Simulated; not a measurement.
# Se4In2Zn, r2SCAN: a self-consistent calculation at fixed positions

Program: an electronic-structure code (development build), plane waves with its own PAW datasets. The cell is a crystal's, with a point defect. It was generated, and needn't be a real material.

## Input

Lengths are in Å, energies in eV and positions fractional. Keys for the starting density, mixing and convergence are left out.

```yaml
crystal:
  lattice:
    - [-0.036327, 5.588899, 0.109533]
    - [5.676888, -0.036327, 0.005934]
    - [2.814348, 2.666772, -5.671237]
  atoms:
    - { symbol: Se, position: [0.353866, 0.386419, 0.740061] }
    - { symbol: Se, position: [0.612987, 0.093534, 0.261544] }
    - { symbol: Se, position: [0.914877, 0.86452, 0.740506] }
    - { symbol: Se, position: [0.133761, 0.647314, 0.260954] }
    - { symbol: In, position: [0.743949, 0.246928, 0.507005] }
    - { symbol: In, position: [0.992481, 0.001677, 0.997035] }
    - { symbol: Zn, position: [0.502743, 0.496906, 0.00225] }
kpoints:
  mp_grid: { grid: [4, 4, 3], shift: [0.5, 0.5, 0.0] }
magnetization:
  spin_polarized: false
scf:
  occupations: { method: fermi_dirac, width: 0.0303 }
  lower_state_search: "off"
hamiltonian:
  pseudopotentials: { kind: paw }
  xc: r2scan
basis:
  ecutwfc: 500
```

## Result

- Free energy: -36466.2914 eV per cell, -5209.4702 eV per atom (its zero depends on the PAW datasets)
- Energy extrapolated to zero smearing: -36466.2914 eV per cell
- Valence electrons: 102
- k-points at the start of the run: 24
- Spin: not polarised

Electrons near each atom are the smooth valence density's integral over a sphere (radii in Å: Se 1.40, In 1.40, Zn 1.40). The spheres may overlap, only waves up to 11 Å⁻¹ are summed, and the values aren't ionic charges.

| Atom | Electrons |
|---|---|
| Se 1 | 15.16 |
| Se 2 | 15.19 |
| Se 3 | 15.20 |
| Se 4 | 15.13 |
| In 5 | 11.54 |
| In 6 | 11.78 |
| Zn 7 | 11.12 |

Long-wave Fourier components of the smooth valence density, as the integral over the cell of the density times exp(-iG·r), in electrons:

| h k l | d, Å | Re | Im |
|---|---|---|---|
| 0 0 1 | 5.726 | 6.86 | 0.52 |
| 1 0 0 | 5.098 | 1.88 | 5.70 |
| 0 1 0 | 5.091 | 2.08 | -5.86 |
| 0 1 1 | 5.081 | 2.16 | 5.54 |
| 1 0 1 | 4.945 | 2.47 | -4.16 |
| 1 -1 0 | 4.007 | 8.70 | -0.90 |
| 1 1 1 | 3.956 | 8.92 | -0.48 |
| 1 -1 -1 | 3.324 | 23.8 | -44.9 |
| 1 1 0 | 3.300 | 25.6 | 46.3 |
| 1 -1 1 | 3.244 | 26.7 | 44.9 |
| 1 1 2 | 3.211 | 23.7 | -44.6 |
| 1 0 -1 | 3.210 | -2.34 | -11.2 |
| 0 1 -1 | 3.171 | -3.06 | 10.7 |
| 0 1 2 | 3.164 | -3.10 | -10.6 |

This state isn't known to be the ground state.
